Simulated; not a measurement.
# Ag4Ga4Se8, r2SCAN: a self-consistent calculation at fixed positions

Program: an electronic-structure code (development build), plane waves with its own PAW datasets. The cell is a slab in vacuum. It was generated, and needn't be a real material.

## Input

Lengths are in Å, energies in eV and positions fractional. Keys for the starting density, mixing and convergence are left out.

```yaml
crystal:
  lattice:
    - [11.172336, 0.0, 0.0]
    - [-1.695332, -5.927908, 0.0]
    - [0.0, 0.0, 23.05431262]
  atoms:
    - { symbol: Ag, position: [0.00573, 0.010184, 0.36869458] }
    - { symbol: Ag, position: [0.505935, 0.222488, 0.50577073] }
    - { symbol: Ag, position: [0.650732, 0.826923, 0.39115243] }
    - { symbol: Ag, position: [0.127521, 0.035897, 0.54519125] }
    - { symbol: Ga, position: [0.265822, 0.660714, 0.43906521] }
    - { symbol: Ga, position: [0.745858, 0.876777, 0.58217494] }
    - { symbol: Ga, position: [0.888514, 0.455132, 0.47522018] }
    - { symbol: Ga, position: [0.384508, 0.689479, 0.60711261] }
    - { symbol: Se, position: [0.702041, 0.647774, 0.49385367] }
    - { symbol: Se, position: [0.183047, 0.815185, 0.63130543] }
    - { symbol: Se, position: [0.091852, 0.725925, 0.44313763] }
    - { symbol: Se, position: [0.566549, 0.000961, 0.58903865] }
    - { symbol: Se, position: [0.433855, 0.921854, 0.41217131] }
    - { symbol: Se, position: [0.89998, 0.144999, 0.55352213] }
    - { symbol: Se, position: [0.801207, 0.181506, 0.38501456] }
    - { symbol: Se, position: [0.314695, 0.445734, 0.51057039] }
kpoints:
  mp_grid: { grid: [2, 3, 1], shift: [0.0, 0.5, 0.0] }
magnetization:
  spin_polarized: false
scf:
  occupations: { method: fermi_dirac }
  lower_state_search: "off"
hamiltonian:
  pseudopotentials: { kind: paw }
  xc: r2scan
efield:
  axis: 3
  dipole_correction: true
basis:
  ecutwfc: 500
```

## Result

- Free energy: -89400.3109 eV per cell, -5587.5194 eV per atom (its zero depends on the PAW datasets)
- Energy extrapolated to zero smearing: -89400.2322 eV per cell
- Valence electrons: 256
- k-points at the start of the run: 4
- Spin: not polarised

Electrons near each atom are the smooth valence density's integral over a sphere (radii in Å: Ag 1.40, Ga 1.40, Se 1.40). The spheres may overlap, only waves up to 11 Å⁻¹ are summed, and the values aren't ionic charges.

| Atom | Electrons |
|---|---|
| Ag 1 | 17.79 |
| Ag 2 | 17.89 |
| Ag 3 | 18.03 |
| Ag 4 | 17.89 |
| Ga 5 | 12.60 |
| Ga 6 | 12.26 |
| Ga 7 | 11.68 |
| Ga 8 | 11.69 |
| Se 9 | 14.93 |
| Se 10 | 14.81 |
| Se 11 | 15.25 |
| Se 12 | 15.10 |
| Se 13 | 15.11 |
| Se 14 | 15.15 |
| Se 15 | 14.98 |
| Se 16 | 15.07 |

Long-wave Fourier components of the smooth valence density, as its integral over the cell times exp(-iG·r), in electrons:

| h k l | d, Å | Re | Im |
|---|---|---|---|
| 0 0 1 | 23.054 | -222 | -10.8 |
| 0 0 2 | 11.527 | 136 | 14.1 |
| 1 0 0 | 10.742 | -1.61 | 3.29 |
| 1 0 1 | 9.737 | 21.2 | -12.3 |
| 1 0 -1 | 9.737 | -13.2 | 7.21 |
| 1 0 2 | 7.859 | -29.4 | 13.0 |
| 1 0 -2 | 7.859 | 12.4 | -12.6 |
| 0 0 3 | 7.685 | -39.5 | -7.38 |
| 1 0 3 | 6.250 | 16.6 | -3.23 |
| 1 0 -3 | 6.250 | 2.13 | 10.9 |
| 0 1 0 | 5.928 | 54.3 | 34.8 |
| 1 -1 0 | 5.925 | -14.5 | 26.8 |
| 0 0 4 | 5.764 | -26.3 | -5.87 |
| 0 1 1 | 5.741 | -41.2 | -28.5 |

This state isn't known to be the ground state.
